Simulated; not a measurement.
# Pt8V, LDA: a self-consistent calculation at fixed positions

Program: an electronic-structure code (development build), plane waves with its own PAW datasets. The cell is a known structure type with other elements put in, at an estimated volume. It was generated, and needn't be a real material.

## Input

Lengths are in Å, energies in eV and positions fractional. Keys for the starting density, mixing and convergence are left out.

```yaml
crystal:
  lattice:
    - [0.0, 0.0, 3.91708458]
    - [4.1774203, -4.1774203, 1.95854229]
    - [4.1774203, 4.1774203, -1.95854229]
  atoms:
    - { symbol: Pt, position: [0.333, 0.0, 0.666] }
    - { symbol: Pt, position: [0.333, 0.334, 0.0] }
    - { symbol: Pt, position: [0.667, 0.0, 0.334] }
    - { symbol: Pt, position: [0.667, 0.666, 0.0] }
    - { symbol: V, position: [0.0, 0.0, 0.0] }
    - { symbol: Pt, position: [0.0, 0.327, 0.327] }
    - { symbol: Pt, position: [0.327, 0.673, 0.327] }
    - { symbol: Pt, position: [0.0, 0.673, 0.673] }
    - { symbol: Pt, position: [0.673, 0.327, 0.673] }
kpoints:
  mp_grid: { grid: [5, 3, 3], shift: [0.5, 0.5, 0.5] }
magnetization:
  spin_polarized: false
scf:
  occupations: { method: fermi_dirac }
  lower_state_search: "off"
hamiltonian:
  pseudopotentials: { kind: paw }
  xc: lda
basis:
  ecutwfc: 420
```

## Result

- Free energy: -100822.5918 eV per cell, -11202.5102 eV per atom (its zero depends on the PAW datasets)
- Energy extrapolated to zero smearing: -100822.4219 eV per cell
- Valence electrons: 157
- k-points at the start of the run: 16
- Spin: not polarised

Electrons near each atom are the smooth valence density's integral over a sphere (radii in Å: Pt 1.40, V 1.40). The spheres may overlap, only waves up to 11 Å⁻¹ are summed, and the values aren't ionic charges.

| Atom | Electrons |
|---|---|
| Pt 1 | 17.10 |
| Pt 2 | 17.10 |
| Pt 3 | 17.10 |
| Pt 4 | 17.10 |
| V 5 | 12.17 |
| Pt 6 | 17.05 |
| Pt 7 | 17.05 |
| Pt 8 | 17.05 |
| Pt 9 | 17.05 |

Long-wave Fourier components of the smooth valence density, as its integral over the cell times exp(-iG·r), in electrons:

| h k l | d, Å | Re | Im |
|---|---|---|---|
| 0 0 1 | 5.908 | -2.20 | 0.00 |
| 0 1 0 | 5.908 | -2.20 | 0.00 |
| 0 1 1 | 4.177 | -5.65 | 0.00 |
| 0 1 -1 | 4.177 | -5.64 | 0.00 |
| 1 0 0 | 3.547 | -2.22 | 0.00 |
| 1 0 -1 | 3.547 | -2.22 | 0.00 |
| 1 1 0 | 3.547 | -2.22 | 0.00 |
| 1 1 -1 | 3.547 | -2.22 | 0.00 |
| 0 0 2 | 2.954 | -5.31 | 0.00 |
| 0 2 0 | 2.954 | -5.31 | 0.00 |
| 1 0 1 | 2.704 | -2.75 | 0.00 |
| 1 0 -2 | 2.704 | -2.75 | 0.00 |
| 1 1 1 | 2.704 | -2.75 | 0.00 |
| 1 1 -2 | 2.704 | -2.75 | 0.00 |

This state isn't known to be the ground state.
